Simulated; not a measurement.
# O2Eu2ClGa, PBE: a self-consistent calculation at fixed positions

Program: an electronic-structure code (development build), plane waves with its own PAW datasets. The cell is a crystal's, with a point defect. It was generated, and needn't be a real material.

## Input

Lengths are in Å, energies in eV and positions fractional. Keys for the starting density, mixing and convergence are left out.

```yaml
crystal:
  lattice:
    - [3.871124, -0.05266, -0.056095]
    - [-0.05266, 3.952246, 0.043973]
    - [-0.094727, 0.074257, 6.724747]
  atoms:
    - { symbol: O, position: [0.012626, 0.008571, 0.006671] }
    - { symbol: O, position: [0.509014, 0.504872, 0.984007] }
    - { symbol: Eu, position: [0.011392, 0.549195, 0.170449] }
    - { symbol: Eu, position: [0.495309, 0.003139, 0.834105] }
    - { symbol: Cl, position: [0.030707, 0.510577, 0.634246] }
    - { symbol: Ga, position: [0.487176, 0.025302, 0.372364] }
kpoints:
  mp_grid: { grid: [5, 5, 3], shift: [0.0, 0.5, 0.0] }
magnetization:
  spin_polarized: false
scf:
  occupations: { method: fermi_dirac }
  lower_state_search: "off"
hamiltonian:
  pseudopotentials: { kind: paw }
  xc: pbe
basis:
  ecutwfc: 420
```

## Result

- Free energy: -23525.0059 eV per cell, -3920.8343 eV per atom (its zero depends on the PAW datasets)
- Energy extrapolated to zero smearing: -23524.2891 eV per cell
- Valence electrons: 66
- k-points at the start of the run: 38
- Spin: not polarised

Electrons near each atom are the smooth valence density's integral over a sphere (radii in Å: O 0.95, Eu 1.40, Cl 1.28, Ga 1.40). The spheres may overlap, only waves up to 11 Å⁻¹ are summed, and the values aren't ionic charges.

| Atom | Electrons |
|---|---|
| O 1 | 5.74 |
| O 2 | 5.72 |
| Eu 3 | 15.03 |
| Eu 4 | 15.00 |
| Cl 5 | 6.23 |
| Ga 6 | 11.80 |

Long-wave Fourier components of the smooth valence density, as its integral over the cell times exp(-iG·r), in electrons:

| h k l | d, Å | Re | Im |
|---|---|---|---|
| 0 0 1 | 6.721 | 13.6 | -3.89 |
| 0 1 0 | 3.950 | 5.93 | 1.96 |
| 1 0 0 | 3.869 | -5.63 | -3.03 |
| 0 1 1 | 3.438 | -1.61 | 9.87 |
| 1 0 -1 | 3.395 | 4.12 | 9.76 |
| 0 1 -1 | 3.374 | -5.07 | -5.27 |
| 0 0 2 | 3.361 | -2.24 | 6.52 |
| 1 0 1 | 3.313 | 3.30 | -8.72 |
| 1 -1 0 | 2.801 | -20.7 | -4.44 |
| 1 1 0 | 2.728 | -20.0 | 3.68 |
| 1 -1 -1 | 2.619 | 10.5 | -4.08 |
| 0 1 2 | 2.587 | 4.04 | 22.3 |
| 1 0 -2 | 2.573 | -0.14 | 26.7 |
| 1 -1 1 | 2.554 | 4.40 | 3.66 |

This state isn't known to be the ground state.
